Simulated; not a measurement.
# ScKCs2Cl6, PBE: a self-consistent calculation at fixed positions

Program: an electronic-structure code (development build), plane waves with its own PAW datasets. The cell is a known structure type with other elements put in, at an estimated volume. It was generated, and needn't be a real material.

## Input

Lengths are in Å, energies in eV and positions fractional. Keys for the starting density, mixing and convergence are left out.

```yaml
crystal:
  lattice:
    - [0.0, 5.419129, 5.419129]
    - [5.419129, 0.0, 5.419129]
    - [5.419129, 5.419129, 0.0]
  atoms:
    - { symbol: Sc, position: [0.0, 0.0, 0.0] }
    - { symbol: K, position: [0.5, 0.5, 0.5] }
    - { symbol: Cs, position: [0.25, 0.25, 0.25] }
    - { symbol: Cs, position: [0.75, 0.75, 0.75] }
    - { symbol: Cl, position: [0.7477, 0.2523, 0.2523] }
    - { symbol: Cl, position: [0.2523, 0.7477, 0.2523] }
    - { symbol: Cl, position: [0.2523, 0.7477, 0.7477] }
    - { symbol: Cl, position: [0.7477, 0.2523, 0.7477] }
    - { symbol: Cl, position: [0.2523, 0.2523, 0.7477] }
    - { symbol: Cl, position: [0.7477, 0.7477, 0.2523] }
kpoints:
  mp_grid: { grid: [3, 3, 3], shift: [0.0, 0.0, 0.0] }
magnetization:
  spin_polarized: false
scf:
  occupations: { method: fermi_dirac, width: 0.0223 }
  lower_state_search: "off"
hamiltonian:
  pseudopotentials: { kind: paw }
  xc: pbe
basis:
  ecutwfc: 420
```

## Result

- Free energy: -21511.2780 eV per cell, -2151.1278 eV per atom (its zero depends on the PAW datasets)
- Energy extrapolated to zero smearing: -21511.2780 eV per cell
- Valence electrons: 80
- k-points at the start of the run: 4
- Spin: not polarised

Electrons near each atom are the smooth valence density's integral over a sphere (radii in Å: Sc 1.40, K 1.40, Cs 1.40, Cl 1.28). The spheres may overlap, only waves up to 11 Å⁻¹ are summed, and the values aren't ionic charges.

| Atom | Electrons |
|---|---|
| Sc 1 | 9.11 |
| K 2 | 8.06 |
| Cs 3 | 6.67 |
| Cs 4 | 6.67 |
| Cl 5 | 6.21 |
| Cl 6 | 6.21 |
| Cl 7 | 6.21 |
| Cl 8 | 6.21 |
| Cl 9 | 6.21 |
| Cl 10 | 6.21 |

Long-wave Fourier components of the smooth valence density, as its integral over the cell times exp(-iG·r), in electrons:

| h k l | d, Å | Re | Im |
|---|---|---|---|
| 0 0 1 | 6.258 | 1.01 | 0.00 |
| 0 1 0 | 6.258 | 1.01 | 0.00 |
| 1 0 0 | 6.258 | 1.01 | 0.00 |
| 1 1 1 | 6.258 | 1.01 | 0.00 |
| 0 1 1 | 5.419 | 15.2 | 0.00 |
| 1 0 1 | 5.419 | 15.2 | 0.00 |
| 1 1 0 | 5.419 | 15.2 | 0.00 |
| 1 -1 0 | 3.832 | 12.9 | 0.00 |
| 0 1 -1 | 3.832 | 12.9 | 0.00 |
| 1 0 -1 | 3.832 | 12.9 | 0.00 |
| 1 2 1 | 3.832 | 12.9 | 0.00 |
| 2 1 1 | 3.832 | 12.9 | 0.00 |
| 1 1 2 | 3.832 | 12.9 | 0.00 |
| 0 2 1 | 3.268 | 1.22 | 0.00 |

This state isn't known to be the ground state.
